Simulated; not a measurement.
# Au2Ce, PBEsol: a self-consistent calculation at fixed positions

Program: an electronic-structure code (development build), plane waves with its own PAW datasets. The cell is a known structure type with other elements put in, at an estimated volume. It was generated, and needn't be a real material.

## Input

Lengths are in Å, energies in eV and positions fractional. Keys for the starting density, mixing and convergence are left out.

```yaml
crystal:
  lattice:
    - [0.0, 4.386103, 0.0]
    - [4.386103, 0.0, 0.0]
    - [2.193051, 2.193051, -5.217204]
  atoms:
    - { symbol: Au, position: [0.75, 0.25, 0.5] }
    - { symbol: Au, position: [0.25, 0.75, 0.5] }
    - { symbol: Ce, position: [0.0, 0.0, 0.0] }
kpoints:
  mp_grid: { grid: [5, 5, 4], shift: [0.0, 0.0, 0.5] }
magnetization:
  spin_polarized: false
scf:
  occupations: { method: cold, width: 0.0155 }
  lower_state_search: "off"
hamiltonian:
  pseudopotentials: { kind: paw }
  xc: pbesol
basis:
  ecutwfc: 420
```

## Result

- Free energy: -32498.1765 eV per cell, -10832.7255 eV per atom (its zero depends on the PAW datasets)
- Energy extrapolated to zero smearing: -32498.1760 eV per cell
- Valence electrons: 50
- k-points at the start of the run: 30
- Spin: not polarised

Electrons near each atom are the smooth valence density's integral over a sphere (radii in Å: Au 1.40, Ce 1.40). The spheres may overlap, only waves up to 11 Å⁻¹ are summed, and the values aren't ionic charges.

| Atom | Electrons |
|---|---|
| Au 1 | 17.67 |
| Au 2 | 17.67 |
| Ce 3 | 9.13 |

Long-wave Fourier components of the smooth valence density, as the integral over the cell of the density times exp(-iG·r), in electrons:

| h k l | d, Å | Re | Im |
|---|---|---|---|
| 0 0 1 | 5.217 | -24.0 | 0.00 |
| 0 1 1 | 4.043 | 6.67 | 0.00 |
| 1 0 1 | 4.043 | 6.67 | 0.00 |
| 0 1 0 | 4.043 | 6.67 | 0.00 |
| 1 0 0 | 4.043 | 6.67 | 0.00 |
| 1 1 1 | 3.101 | -19.2 | 0.00 |
| 1 -1 0 | 3.101 | -19.2 | 0.00 |
| 0 1 2 | 2.725 | 3.87 | 0.00 |
| 0 1 -1 | 2.725 | 3.87 | 0.00 |
| 1 0 2 | 2.725 | 3.87 | 0.00 |
| 1 0 -1 | 2.725 | 3.87 | 0.00 |
| 1 1 0 | 2.666 | 24.5 | 0.00 |
| 1 1 2 | 2.666 | 24.5 | 0.00 |
| 1 -1 1 | 2.666 | 24.5 | 0.00 |

This state isn't known to be the ground state. Spin polarisation was switched off, and a magnetic state may lie much lower.
